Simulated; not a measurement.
# IrRb2Br6, PBEsol +U: a self-consistent calculation at fixed positions

Program: an electronic-structure code (development build), plane waves with its own PAW datasets. The cell is a known structure type with other elements put in, at an estimated volume. It was generated, and needn't be a real material.

## Input

Lengths are in Å, energies in eV and positions fractional. Keys for the starting density, mixing and convergence are left out.

```yaml
crystal:
  lattice:
    - [0.0, 5.41609098, 5.41609098]
    - [5.41609098, 0.0, 5.41609098]
    - [5.41609098, 5.41609098, 0.0]
  atoms:
    - { symbol: Ir, position: [0.0, 0.0, 0.0], spin: 5.0 }
    - { symbol: Rb, position: [0.25, 0.25, 0.25] }
    - { symbol: Rb, position: [0.75, 0.75, 0.75] }
    - { symbol: Br, position: [0.767158457, 0.232841543, 0.232841543] }
    - { symbol: Br, position: [0.232841543, 0.767158457, 0.767158457] }
    - { symbol: Br, position: [0.232841543, 0.767158457, 0.232841543] }
    - { symbol: Br, position: [0.767158457, 0.232841543, 0.767158457] }
    - { symbol: Br, position: [0.232841543, 0.232841543, 0.767158457] }
    - { symbol: Br, position: [0.767158457, 0.767158457, 0.232841543] }
kpoints:
  mp_grid: { grid: [3, 3, 3], shift: [0.0, 0.0, 0.0] }
magnetization:
  spin_polarized: true
scf:
  occupations: { method: fermi_dirac }
hamiltonian:
  pseudopotentials: { kind: paw }
  xc: pbesol
  hubbard:
    projectors: all-electron-ortho-atomic
    sites: [{ species: Ir, l: d, u_eff: 1.49 }]
basis:
  ecutwfc: 420
```

## Result

- Free energy: -34659.1954 eV per cell, -3851.0217 eV per atom (its zero depends on the PAW datasets)
- Energy extrapolated to zero smearing: -34659.0914 eV per cell
- Valence electrons: 77
- k-points at the start of the run: 4
- Spin: collinear
- Total spin moment of the cell: about 0.7 μB

Electrons near each atom are the smooth valence density's integral over a sphere (radii in Å: Ir 1.40, Rb 1.40, Br 1.40). The spheres may overlap, only waves up to 11 Å⁻¹ are summed, and the values aren't ionic charges. The spin moments are the program's own, from other spheres that don't overlap.

| Atom | Electrons | Spin moment, μB |
|---|---|---|
| Ir 1 | 15.84 | 0.36 |
| Rb 2 | 7.42 | 0.00 |
| Rb 3 | 7.42 | 0.00 |
| Br 4 | 6.05 | 0.03 |
| Br 5 | 6.05 | 0.03 |
| Br 6 | 6.05 | 0.03 |
| Br 7 | 6.05 | 0.03 |
| Br 8 | 6.05 | 0.03 |
| Br 9 | 6.05 | 0.03 |

Eigenvalues of the Hubbard occupation matrices (spin up; spin down):

- Ir 1 5d: 0.55 0.55 0.97 0.97 0.97; 0.53 0.53 0.85 0.85 0.85

Long-wave Fourier components of the smooth valence density, as the integral over the cell of the density times exp(-iG·r), in electrons:

| h k l | d, Å | Re | Im |
|---|---|---|---|
| 0 0 1 | 6.254 | 18.5 | 0.00 |
| 0 1 0 | 6.254 | 18.5 | 0.00 |
| 1 0 0 | 6.254 | 18.5 | 0.00 |
| 1 1 1 | 6.254 | 18.5 | 0.00 |
| 0 1 1 | 5.416 | 11.6 | 0.00 |
| 1 0 1 | 5.416 | 11.6 | 0.00 |
| 1 1 0 | 5.416 | 11.6 | 0.00 |
| 1 -1 0 | 3.830 | 14.8 | 0.00 |
| 0 1 -1 | 3.830 | 14.8 | 0.00 |
| 1 0 -1 | 3.830 | 14.8 | 0.00 |
| 1 1 2 | 3.830 | 14.8 | 0.00 |
| 1 2 1 | 3.830 | 14.8 | 0.00 |
| 2 1 1 | 3.830 | 14.8 | 0.00 |
| 0 2 1 | 3.266 | 9.94 | 0.00 |

This state isn't known to be the ground state.
